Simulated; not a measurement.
# Zr4P4, HSE06: a self-consistent calculation at fixed positions

Program: an electronic-structure code (development build), plane waves with its own PAW datasets. The cell is a known structure type with other elements put in, at an estimated volume. It was generated, and needn't be a real material.

## Input

Lengths are in Å, energies in eV and positions fractional. Keys for the starting density, mixing and convergence are left out.

```yaml
crystal:
  lattice:
    - [3.61857, 0.0, 0.0]
    - [-1.809285, 3.133777, 0.0]
    - [0.0, 0.0, 12.103104]
  atoms:
    - { symbol: Zr, position: [0.33333, 0.66667, 0.125] }
    - { symbol: Zr, position: [0.66666, 0.33333, 0.625] }
    - { symbol: Zr, position: [0.33333, 0.66667, 0.375] }
    - { symbol: Zr, position: [0.66667, 0.33334, 0.875] }
    - { symbol: P, position: [0.0, 0.0, 0.0] }
    - { symbol: P, position: [0.0, 0.0, 0.5] }
    - { symbol: P, position: [0.66667, 0.33333, 0.25] }
    - { symbol: P, position: [0.33334, 0.66667, 0.75] }
kpoints:
  mp_grid: { grid: [4, 4, 1], shift: [0, 0, 0] }
magnetization:
  spin_polarized: false
scf:
  occupations: { method: fermi_dirac }
hamiltonian:
  pseudopotentials: { kind: paw }
  xc: hse06
basis:
  ecutwfc: 420
```

## Result

The hybrid ran on the mesh above. Its free energy and density were then corrected to a 6×6×2 mesh, by adding the change that a PBE run showed between the two meshes.

- Free energy: -19780.2854 eV per cell, -2472.5357 eV per atom (its zero depends on the PAW datasets)
- Valence electrons: 68
- k-points at the start of the run: 4
- Spin: not polarised

Electrons near each atom are the smooth valence density's integral over a sphere (radii in Å: Zr 1.40, P 1.39). The spheres may overlap, only waves up to 11 Å⁻¹ are summed, and the values aren't ionic charges.

| Atom | Electrons |
|---|---|
| Zr 1 | 10.24 |
| Zr 2 | 10.24 |
| Zr 3 | 10.24 |
| Zr 4 | 10.24 |
| P 5 | 5.03 |
| P 6 | 5.03 |
| P 7 | 5.04 |
| P 8 | 5.04 |

Long-wave Fourier components of the smooth valence density, as its integral over the cell times exp(-iG·r), in electrons:

| h k l | d, Å | Re | Im |
|---|---|---|---|
| 0 0 2 | 6.052 | -0.04 | 0.00 |
| 0 1 0 | 3.134 | -10.4 | 0.00 |
| 1 0 0 | 3.134 | -10.4 | 0.00 |
| 1 -1 0 | 3.134 | -10.4 | 0.00 |
| 0 1 1 | 3.034 | 11.4 | 0.00 |
| 0 1 -1 | 3.034 | -11.4 | 0.00 |
| 1 0 1 | 3.034 | -11.4 | 0.00 |
| 1 0 -1 | 3.034 | 11.4 | 0.00 |
| 1 -1 1 | 3.034 | 11.4 | 0.00 |
| 1 -1 -1 | 3.034 | -11.4 | 0.00 |
| 0 0 4 | 3.026 | -16.1 | 0.00 |
| 0 1 2 | 2.783 | 4.60 | 0.00 |
| 0 1 -2 | 2.783 | 4.60 | 0.00 |
| 1 0 2 | 2.783 | 4.60 | 0.00 |

This state isn't known to be the ground state.
